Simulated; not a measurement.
# O7Bi4Te, a composed functional: a self-consistent calculation at fixed positions

Program: an electronic-structure code (development build), plane waves with its own PAW datasets. The cell is a known structure type with other elements put in, then strained and with its atoms displaced. It was generated, and needn't be a real material.

## Input

Lengths are in Å, energies in eV and positions fractional. Keys for the starting density, mixing and convergence are left out.

```yaml
crystal:
  lattice:
    - [-0.057466, 4.611365, 4.590318]
    - [4.631002, -0.027315, 4.560166]
    - [4.607602, 4.557813, -0.003914]
  atoms:
    - { symbol: O, position: [0.775658, 0.739321, 0.760068] }
    - { symbol: O, position: [0.749126, 0.251854, 0.247555] }
    - { symbol: O, position: [0.741641, 0.246724, 0.74409] }
    - { symbol: O, position: [0.268763, 0.718918, 0.725329] }
    - { symbol: O, position: [0.266958, 0.739618, 0.229069] }
    - { symbol: O, position: [0.737986, 0.737202, 0.259187] }
    - { symbol: O, position: [0.288959, 0.237677, 0.747488] }
    - { symbol: Bi, position: [0.646513, 0.610105, 0.605353] }
    - { symbol: Bi, position: [0.121065, 0.581594, 0.635357] }
    - { symbol: Bi, position: [0.627974, 0.642486, 0.120739] }
    - { symbol: Bi, position: [0.629833, 0.109506, 0.657769] }
    - { symbol: Te, position: [0.986408, 0.956479, 0.032556] }
kpoints:
  mp_grid: { grid: [4, 4, 4], shift: [0.0, 0.5, 0.5] }
magnetization:
  spin_polarized: false
scf:
  occupations: { method: fermi_dirac }
  lower_state_search: "off"
hamiltonian:
  pseudopotentials: { kind: paw }
  xc: { exchange: { rpw86: 0.39, b88: 0.61 }, correlation: pbe }
basis:
  ecutwfc: 420
```

## Result

- Free energy: -60805.4707 eV per cell, -5067.1226 eV per atom (its zero depends on the PAW datasets)
- Energy extrapolated to zero smearing: -60805.3921 eV per cell
- Valence electrons: 118
- k-points at the start of the run: 32
- Spin: not polarised

Electrons near each atom are the smooth valence density's integral over a sphere (radii in Å: O 0.95, Bi 1.40, Te 1.40). The spheres may overlap, only waves up to 11 Å⁻¹ are summed, and the values aren't ionic charges.

| Atom | Electrons |
|---|---|
| O 1 | 6.16 |
| O 2 | 5.66 |
| O 3 | 6.00 |
| O 4 | 5.76 |
| O 5 | 5.78 |
| O 6 | 6.09 |
| O 7 | 5.98 |
| Bi 8 | 13.76 |
| Bi 9 | 13.79 |
| Bi 10 | 13.97 |
| Bi 11 | 14.12 |
| Te 12 | 13.97 |

Long-wave Fourier components of the smooth valence density, as its integral over the cell times exp(-iG·r), in electrons:

| h k l | d, Å | Re | Im |
|---|---|---|---|
| 1 0 0 | 5.374 | -4.24 | 25.0 |
| 0 1 0 | 5.328 | -6.72 | 23.8 |
| 0 0 1 | 5.292 | -2.51 | 20.6 |
| 1 1 1 | 5.287 | -7.61 | -19.2 |
| 0 1 1 | 4.647 | 24.5 | 1.32 |
| 1 0 1 | 4.598 | 15.2 | -1.40 |
| 1 1 0 | 4.577 | 11.3 | 4.98 |
| 1 -1 0 | 3.297 | 5.10 | -0.36 |
| 1 0 -1 | 3.273 | 4.61 | 2.14 |
| 2 1 1 | 3.253 | 5.40 | -2.29 |
| 1 2 1 | 3.249 | 3.42 | 3.80 |
| 1 1 2 | 3.240 | 4.89 | -7.94 |
| 0 1 -1 | 3.235 | 4.20 | 5.77 |
| 1 -1 -1 | 2.817 | 16.2 | 8.03 |

This state isn't known to be the ground state.
